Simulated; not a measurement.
# NiV3N, PBE with spin-orbit coupling: a self-consistent calculation at fixed positions

Program: an electronic-structure code (development build), plane waves with its own PAW datasets. The cell is a known structure type with other elements put in, at an estimated volume. It was generated, and needn't be a real material.

## Input

Lengths are in Å, energies in eV and positions fractional. Keys for the starting density, mixing and convergence are left out.

```yaml
crystal:
  lattice:
    - [3.943786, 0.0, 0.0]
    - [0.0, 3.943786, 0.0]
    - [0.0, 0.0, 3.943786]
  atoms:
    - { symbol: Ni, position: [0.0, 0.0, 0.0], spin: 2, spin_axis: [0.0, 0.0, 1.0] }
    - { symbol: V, position: [0.0, 0.5, 0.5], spin: 2, spin_axis: [0.0, 0.0, 1.0] }
    - { symbol: V, position: [0.5, 0.0, 0.5], spin: 2, spin_axis: [0.0, 0.0, 1.0] }
    - { symbol: V, position: [0.5, 0.5, 0.0], spin: 2, spin_axis: [0.0, 0.0, 1.0] }
    - { symbol: "N", position: [0.5, 0.5, 0.5] }
kpoints:
  mp_grid: { grid: [5, 5, 5], shift: [0.5, 0.5, 0.5] }
magnetization:
  noncollinear: true
  spin_orbit: true
scf:
  occupations: { method: fermi_dirac }
hamiltonian:
  pseudopotentials: { kind: paw_fr }
  xc: pbe
basis:
  ecutwfc: 420
```

## Result

- Free energy: -14964.2671 eV per cell, -2992.8534 eV per atom (its zero depends on the PAW datasets)
- Energy extrapolated to zero smearing: -14964.1749 eV per cell
- Valence electrons: 62
- k-points at the start of the run: 18
- Spin: spinor wavefunctions, with every site's spin moment under 0.01 μB

Electrons near each atom are the smooth valence density's integral over a sphere (radii in Å: Ni 1.38, V 1.40, N 1.02). The spheres may overlap, only waves up to 11 Å⁻¹ are summed, and the values aren't ionic charges.

| Atom | Electrons |
|---|---|
| Ni 1 | 17.55 |
| V 2 | 12.60 |
| V 3 | 12.60 |
| V 4 | 12.60 |
| N 5 | 5.25 |

Long-wave Fourier components of the smooth valence density, as its integral over the cell times exp(-iG·r), in electrons:

| h k l | d, Å | Re | Im |
|---|---|---|---|
| 0 0 1 | 3.944 | 1.43 | 0.00 |
| 0 1 0 | 3.944 | 1.43 | 0.00 |
| 1 0 0 | 3.944 | 1.43 | 0.00 |
| 0 1 1 | 2.789 | 8.37 | 0.00 |
| 0 1 -1 | 2.789 | 8.37 | 0.00 |
| 1 0 1 | 2.789 | 8.37 | 0.00 |
| 1 0 -1 | 2.789 | 8.37 | 0.00 |
| 1 1 0 | 2.789 | 8.37 | 0.00 |
| 1 -1 0 | 2.789 | 8.37 | 0.00 |
| 1 1 1 | 2.277 | 28.5 | 0.00 |
| 1 1 -1 | 2.277 | 28.5 | 0.00 |
| 1 -1 1 | 2.277 | 28.5 | 0.00 |
| 1 -1 -1 | 2.277 | 28.5 | 0.00 |
| 0 0 2 | 1.972 | 29.1 | 0.00 |

This state isn't known to be the ground state.
